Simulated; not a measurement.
# YbO6Ba2Ru, PBE: a self-consistent calculation at fixed positions

Program: an electronic-structure code (development build), plane waves with its own PAW datasets. The cell is disordered. It was generated, and needn't be a real material.

## Input

Lengths are in Å, energies in eV and positions fractional. Keys for the starting density, mixing and convergence are left out.

```yaml
crystal:
  lattice:
    - [5.494653, 0.293356, 0.071307]
    - [0.189842, 4.95978, 0.134969]
    - [2.147211, 0.625675, 5.993787]
  atoms:
    - { symbol: Yb, position: [0.602186, 0.827545, 0.776139] }
    - { symbol: O, position: [0.104126, 0.71458, 0.846165] }
    - { symbol: O, position: [0.812069, 0.962709, 0.379923] }
    - { symbol: O, position: [0.979816, 0.124818, 0.568079] }
    - { symbol: O, position: [0.413171, 0.599792, 0.148573] }
    - { symbol: Ba, position: [0.816132, 0.261346, 0.014695] }
    - { symbol: Ba, position: [0.377439, 0.390869, 0.547233] }
    - { symbol: Ru, position: [0.25025, 0.06897, 0.217249] }
    - { symbol: O, position: [0.896325, 0.51047, 0.317962] }
    - { symbol: O, position: [0.16304, 0.535592, 0.071895] }
kpoints:
  mp_grid: { grid: [4, 4, 3], shift: [0.0, 0.0, 0.0] }
magnetization:
  spin_polarized: false
scf:
  occupations: { method: fermi_dirac }
  lower_state_search: "off"
hamiltonian:
  pseudopotentials: { kind: paw }
  xc: pbe
basis:
  ecutwfc: 420
```

## Result

- Free energy: -34965.8628 eV per cell, -3496.5863 eV per atom (its zero depends on the PAW datasets)
- Energy extrapolated to zero smearing: -34965.6631 eV per cell
- Valence electrons: 96
- k-points at the start of the run: 26
- Spin: not polarised

Electrons near each atom are the smooth valence density's integral over a sphere (radii in Å: Yb 1.40, O 0.95, Ba 1.40, Ru 1.40). The spheres may overlap, only waves up to 11 Å⁻¹ are summed, and the values aren't ionic charges.

| Atom | Electrons |
|---|---|
| Yb 1 | 22.04 |
| O 2 | 5.49 |
| O 3 | 5.43 |
| O 4 | 5.47 |
| O 5 | 5.54 |
| Ba 6 | 7.52 |
| Ba 7 | 7.46 |
| Ru 8 | 14.76 |
| O 9 | 5.39 |
| O 10 | 5.41 |

Long-wave Fourier components of the smooth valence density, as its integral over the cell times exp(-iG·r), in electrons:

| h k l | d, Å | Re | Im |
|---|---|---|---|
| 0 0 1 | 5.950 | 6.54 | -0.15 |
| 1 0 0 | 5.144 | -4.13 | -1.12 |
| 0 1 0 | 4.914 | 9.11 | 9.31 |
| 1 0 1 | 4.794 | -19.9 | -18.3 |
| 0 1 1 | 4.014 | -24.4 | 11.8 |
| 1 1 1 | 3.686 | -3.56 | -12.0 |
| 1 1 0 | 3.640 | -10.5 | -7.75 |
| 0 1 -1 | 3.597 | 13.5 | 2.97 |
| 1 -1 0 | 3.472 | 4.60 | 18.7 |
| 1 0 -1 | 3.360 | 12.0 | 6.51 |
| 1 -1 1 | 3.223 | -33.2 | -0.07 |
| 1 0 2 | 3.075 | -2.38 | 1.90 |
| 0 0 2 | 2.975 | -18.0 | -0.03 |
| 1 -1 -1 | 2.816 | 7.85 | 1.24 |

This state isn't known to be the ground state.
